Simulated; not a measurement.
# O, PBE: a self-consistent calculation at fixed positions

Program: an electronic-structure code (development build), plane waves with its own PAW datasets. The system is an isolated atom, molecule or cluster in a periodic box.

## Input

Lengths are in Å, energies in eV and positions fractional. Keys for the starting density, mixing and convergence are left out.

```yaml
crystal:
  lattice:
    - [9.132744, 0.0, 0.0]
    - [0.0, 8.663469, 0.0]
    - [0.0, 0.0, 8.427305]
  atoms:
    - { symbol: O, position: [0.011783, 0.732188, 0.91842] }
kpoints:
  mp_grid: { grid: [1, 1, 1], shift: [0.0, 0.0, 0.0] }
magnetization:
  spin_polarized: false
scf:
  occupations: { method: fermi_dirac, width: 0.119 }
  lower_state_search: "off"
hamiltonian:
  pseudopotentials: { kind: paw }
  xc: pbe
basis:
  ecutwfc: 420
```

## Result

- Free energy: -560.4115 eV per cell, -560.4115 eV per atom (its zero depends on the PAW datasets)
- Energy extrapolated to zero smearing: -560.1842 eV per cell
- Valence electrons: 6
- k-points at the start of the run: 1
- Spin: not polarised

Electrons near each atom are the smooth valence density's integral over a sphere (radii in Å: O 0.95). The spheres may overlap, only waves up to 11 Å⁻¹ are summed, and the values aren't ionic charges.

| Atom | Electrons |
|---|---|
| O 1 | 5.00 |

Long-wave Fourier components of the smooth valence density, as its integral over the cell times exp(-iG·r), in electrons:

| h k l | d, Å | Re | Im |
|---|---|---|---|
| 1 0 0 | 9.133 | 5.73 | -0.42 |
| 0 1 0 | 8.664 | -0.64 | 5.69 |
| 0 0 1 | 8.427 | 4.97 | 2.80 |
| 1 1 0 | 6.285 | -0.21 | 5.49 |
| 1 -1 0 | 6.285 | -1.01 | -5.39 |
| 1 0 1 | 6.193 | 4.96 | 2.32 |
| 1 0 -1 | 6.193 | 4.56 | -3.03 |
| 0 1 1 | 6.041 | -3.19 | 4.42 |
| 0 1 -1 | 6.041 | 2.13 | 5.02 |
| 1 1 1 | 5.038 | -2.74 | 4.46 |
| 1 1 -1 | 5.038 | 2.39 | 4.66 |
| 1 -1 1 | 5.038 | 1.68 | -4.96 |
| 1 -1 -1 | 5.038 | -3.37 | -4.01 |
| 2 0 0 | 4.566 | 5.03 | -0.75 |

This state isn't known to be the ground state.
